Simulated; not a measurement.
# KOs2AsS4, r2SCAN: a self-consistent calculation at fixed positions

Program: an electronic-structure code (development build), plane waves with its own PAW datasets. The cell is a known structure type with other elements put in, at an estimated volume. It was generated, and needn't be a real material.

## Input

Lengths are in Å, energies in eV and positions fractional. Keys for the starting density, mixing and convergence are left out.

```yaml
crystal:
  lattice:
    - [-3.271407, 3.271407, 4.020566]
    - [3.271407, -3.271407, 4.020566]
    - [3.271407, 3.271407, -4.020566]
  atoms:
    - { symbol: K, position: [0.5, 0.5, 0.0] }
    - { symbol: Os, position: [0.75, 0.25, 0.5] }
    - { symbol: Os, position: [0.25, 0.75, 0.5] }
    - { symbol: As, position: [0.0, 0.0, 0.0] }
    - { symbol: S, position: [0.32111, 0.32111, 0.36262] }
    - { symbol: S, position: [0.67889, 0.04151, 0.0] }
    - { symbol: S, position: [0.95849, 0.95849, 0.63738] }
    - { symbol: S, position: [0.04151, 0.67889, 0.0] }
kpoints:
  mp_grid: { grid: [4, 4, 4], shift: [0.0, 0.0, 0.0] }
magnetization:
  spin_polarized: false
scf:
  occupations: { method: fermi_dirac }
  lower_state_search: "off"
hamiltonian:
  pseudopotentials: { kind: paw }
  xc: r2scan
basis:
  ecutwfc: 500
```

## Result

- Free energy: -32820.0896 eV per cell, -4102.5112 eV per atom (its zero depends on the PAW datasets)
- Energy extrapolated to zero smearing: -32819.9723 eV per cell
- Valence electrons: 80
- k-points at the start of the run: 13
- Spin: not polarised

Electrons near each atom are the smooth valence density's integral over a sphere (radii in Å: K 1.40, Os 1.40, As 1.40, S 1.32). The spheres may overlap, only waves up to 11 Å⁻¹ are summed, and the values aren't ionic charges.

| Atom | Electrons |
|---|---|
| K 1 | 7.85 |
| Os 2 | 14.50 |
| Os 3 | 14.50 |
| As 4 | 15.48 |
| S 5 | 5.61 |
| S 6 | 5.61 |
| S 7 | 5.61 |
| S 8 | 5.61 |

Long-wave Fourier components of the smooth valence density, as its integral over the cell times exp(-iG·r), in electrons:

| h k l | d, Å | Re | Im |
|---|---|---|---|
| 0 1 0 | 5.075 | 10.3 | 0.00 |
| 0 1 -1 | 5.075 | 10.3 | 0.00 |
| 1 0 0 | 5.075 | 10.3 | 0.00 |
| 1 0 -1 | 5.075 | 10.3 | 0.00 |
| 0 0 1 | 4.627 | -3.05 | 0.00 |
| 1 -1 0 | 4.627 | -3.05 | 0.00 |
| 1 1 -1 | 4.021 | -7.69 | 0.00 |
| 1 -1 1 | 3.271 | 28.0 | 0.00 |
| 1 -1 -1 | 3.271 | 28.0 | 0.00 |
| 0 2 -1 | 3.035 | 32.9 | -8.54 |
| 1 1 0 | 3.035 | 32.9 | 8.54 |
| 1 1 -2 | 3.035 | 32.9 | 8.54 |
| 2 0 -1 | 3.035 | 32.9 | -8.54 |
| 0 1 1 | 2.750 | 3.24 | 4.72 |

This state isn't known to be the ground state.
